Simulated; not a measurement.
# Rh, PBE: a self-consistent calculation at fixed positions

Program: an electronic-structure code (development build), plane waves with its own PAW datasets. The system is an isolated atom, molecule or cluster in a periodic box.

## Input

Lengths are in Å, energies in eV and positions fractional. Keys for the starting density, mixing and convergence are left out.

```yaml
crystal:
  lattice:
    - [8.921849, 0.0, 0.0]
    - [0.0, 5.720062, 0.0]
    - [0.0, 0.0, 7.34582]
  atoms:
    - { symbol: Rh, position: [0.12008, 0.486908, 0.253923] }
kpoints:
  mp_grid: { grid: [1, 1, 1], shift: [0.0, 0.0, 0.0] }
magnetization:
  spin_polarized: false
scf:
  occupations: { method: fermi_dirac }
  lower_state_search: "off"
hamiltonian:
  pseudopotentials: { kind: paw }
  xc: pbe
basis:
  ecutwfc: 420
```

## Result

- Free energy: -6396.9821 eV per cell, -6396.9821 eV per atom (its zero depends on the PAW datasets)
- Energy extrapolated to zero smearing: -6396.7542 eV per cell
- Valence electrons: 17
- k-points at the start of the run: 1
- Spin: not polarised

Electrons near each atom are the smooth valence density's integral over a sphere (radii in Å: Rh 1.40). The spheres may overlap, only waves up to 11 Å⁻¹ are summed, and the values aren't ionic charges.

| Atom | Electrons |
|---|---|
| Rh 1 | 15.74 |

Long-wave Fourier components of the smooth valence density, as its integral over the cell times exp(-iG·r), in electrons:

| h k l | d, Å | Re | Im |
|---|---|---|---|
| 1 0 0 | 8.922 | 11.7 | -11.0 |
| 0 0 1 | 7.346 | -0.38 | -15.6 |
| 0 1 0 | 5.720 | -14.7 | -1.21 |
| 1 0 1 | 5.671 | -10.4 | -10.5 |
| 1 0 -1 | 5.671 | 9.86 | 11.0 |
| 1 1 0 | 4.815 | -10.9 | 8.71 |
| 1 -1 0 | 4.815 | -9.37 | 10.4 |
| 0 1 1 | 4.513 | -0.79 | 13.6 |
| 0 1 -1 | 4.513 | 1.46 | -13.6 |
| 2 0 0 | 4.461 | 0.84 | -13.7 |
| 1 1 1 | 4.027 | 8.35 | 9.97 |
| 1 1 -1 | 4.027 | -7.84 | -10.4 |
| 1 -1 1 | 4.027 | 9.86 | 8.47 |
| 1 -1 -1 | 4.027 | -9.44 | -8.95 |

This state isn't known to be the ground state.
